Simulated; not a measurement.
# SmCl2, r2SCAN: a self-consistent calculation at fixed positions

Program: an electronic-structure code (development build), plane waves with its own PAW datasets. The cell is a known structure type with other elements put in, at an estimated volume. It was generated, and needn't be a real material.

## Input

Lengths are in Å, energies in eV and positions fractional. Keys for the starting density, mixing and convergence are left out.

```yaml
crystal:
  lattice:
    - [0.0, 3.51524308, 3.51524308]
    - [3.51524308, 0.0, 3.51524308]
    - [3.51524308, 3.51524308, 0.0]
  atoms:
    - { symbol: Sm, position: [0.0, 0.0, 0.0], spin: 6.0 }
    - { symbol: Cl, position: [0.25, 0.25, 0.25] }
    - { symbol: Cl, position: [0.75, 0.75, 0.75] }
kpoints:
  mp_grid: { grid: [5, 5, 5], shift: [0.0, 0.0, 0.0] }
magnetization:
  spin_polarized: true
scf:
  occupations: { method: fermi_dirac, width: 0.0343 }
hamiltonian:
  pseudopotentials: { kind: paw }
  xc: r2scan
basis:
  ecutwfc: 500
```

## Result

- Free energy: -10433.4328 eV per cell, -3477.8109 eV per atom (its zero depends on the PAW datasets)
- Energy extrapolated to zero smearing: -10433.4328 eV per cell
- Valence electrons: 30
- k-points at the start of the run: 10
- Spin: collinear
- Total spin moment of the cell: about 6.0 μB

Electrons near each atom are the smooth valence density's integral over a sphere (radii in Å: Sm 1.40, Cl 1.28). The spheres may overlap, only waves up to 11 Å⁻¹ are summed, and the values aren't ionic charges. The spin moments are the program's own, from other spheres that don't overlap.

| Atom | Electrons | Spin moment, μB |
|---|---|---|
| Sm 1 | 13.71 | 5.89 |
| Cl 2 | 6.26 | -0.02 |
| Cl 3 | 6.26 | -0.02 |

Long-wave Fourier components of the smooth valence density, as the integral over the cell of the density times exp(-iG·r), in electrons:

| h k l | d, Å | Re | Im |
|---|---|---|---|
| 0 0 1 | 4.059 | 11.1 | 0.00 |
| 0 1 0 | 4.059 | 11.1 | 0.00 |
| 1 0 0 | 4.059 | 11.1 | 0.00 |
| 1 1 1 | 4.059 | 11.1 | 0.00 |
| 0 1 1 | 3.515 | 1.44 | 0.00 |
| 1 0 1 | 3.515 | 1.44 | 0.00 |
| 1 1 0 | 3.515 | 1.44 | 0.00 |
| 0 1 -1 | 2.486 | 12.4 | 0.00 |
| 1 0 -1 | 2.486 | 12.4 | 0.00 |
| 1 1 2 | 2.486 | 12.4 | 0.00 |
| 1 2 1 | 2.486 | 12.4 | 0.00 |
| 1 -1 0 | 2.486 | 12.4 | 0.00 |
| 2 1 1 | 2.486 | 12.4 | 0.00 |
| 0 1 2 | 2.120 | 5.86 | 0.00 |

This state isn't known to be the ground state. An open f shell has many self-consistent states, and a run often ends in a higher one.
